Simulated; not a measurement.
# P2Tl2O8, a composed functional: a self-consistent calculation at fixed positions

Program: an electronic-structure code (development build), plane waves with its own PAW datasets. The cell is a slab in vacuum. It was generated, and needn't be a real material.

## Input

Lengths are in Å, energies in eV and positions fractional. Keys for the starting density, mixing and convergence are left out.

```yaml
crystal:
  lattice:
    - [4.790971, 0.0, 0.0]
    - [-0.002504, -7.026344, 0.0]
    - [0.0, 0.0, 20.31198942]
  atoms:
    - { symbol: P, position: [0.058209, 0.764391, 0.55714191] }
    - { symbol: P, position: [0.460397, 0.257277, 0.49440793] }
    - { symbol: Tl, position: [0.954313, 0.00354, 0.41989138] }
    - { symbol: Tl, position: [0.949092, 0.504549, 0.41847206] }
    - { symbol: O, position: [0.352484, 0.77428, 0.58152794] }
    - { symbol: O, position: [0.157328, 0.256919, 0.4710754] }
    - { symbol: O, position: [0.445542, 0.266051, 0.56894882] }
    - { symbol: O, position: [0.071073, 0.762016, 0.48325962] }
    - { symbol: O, position: [0.896604, 0.949435, 0.58006873] }
    - { symbol: O, position: [0.608932, 0.433964, 0.47269893] }
    - { symbol: O, position: [0.606543, 0.07454, 0.47158998] }
    - { symbol: O, position: [0.895923, 0.591718, 0.58005047] }
kpoints:
  mp_grid: { grid: [4, 3, 1], shift: [0.0, 0.5, 0.0] }
magnetization:
  spin_polarized: false
scf:
  occupations: { method: cold, width: 0.0344 }
  lower_state_search: "off"
hamiltonian:
  pseudopotentials: { kind: paw }
  xc: { exchange: { b88: 0.31, rpbe: 0.69 }, correlation: lda }
efield:
  axis: 3
  dipole_correction: true
basis:
  ecutwfc: 420
```

## Result

- Free energy: -29282.8873 eV per cell, -2440.2406 eV per atom (its zero depends on the PAW datasets)
- Energy extrapolated to zero smearing: -29282.8854 eV per cell
- Valence electrons: 84
- k-points at the start of the run: 7
- Spin: not polarised

Electrons near each atom are the smooth valence density's integral over a sphere (radii in Å: P 1.39, Tl 1.40, O 0.95). The spheres may overlap, only waves up to 11 Å⁻¹ are summed, and the values aren't ionic charges.

| Atom | Electrons |
|---|---|
| P 1 | 10.06 |
| P 2 | 10.16 |
| Tl 3 | 11.37 |
| Tl 4 | 11.35 |
| O 5 | 5.72 |
| O 6 | 5.93 |
| O 7 | 5.70 |
| O 8 | 5.96 |
| O 9 | 5.60 |
| O 10 | 5.98 |
| O 11 | 5.94 |
| O 12 | 5.71 |

Long-wave Fourier components of the smooth valence density, as its integral over the cell times exp(-iG·r), in electrons:

| h k l | d, Å | Re | Im |
|---|---|---|---|
| 0 0 1 | 20.312 | -76.3 | -3.27 |
| 0 0 2 | 10.156 | 55.8 | 5.71 |
| 0 1 0 | 7.026 | 1.12 | -0.05 |
| 0 0 3 | 6.771 | -29.1 | -7.17 |
| 0 1 1 | 6.640 | -6.35 | 1.64 |
| 0 1 -1 | 6.640 | 4.34 | 0.28 |
| 0 1 2 | 5.778 | 10.0 | -4.38 |
| 0 1 -2 | 5.778 | -8.65 | -2.20 |
| 0 0 4 | 5.078 | 3.85 | 8.21 |
| 0 1 3 | 4.875 | -11.3 | 7.15 |
| 0 1 -3 | 4.875 | 10.9 | 4.95 |
| 1 0 0 | 4.791 | 18.1 | 4.39 |
| 1 0 1 | 4.663 | -12.3 | -10.8 |
| 1 0 -1 | 4.663 | -18.1 | 3.60 |

This state isn't known to be the ground state.
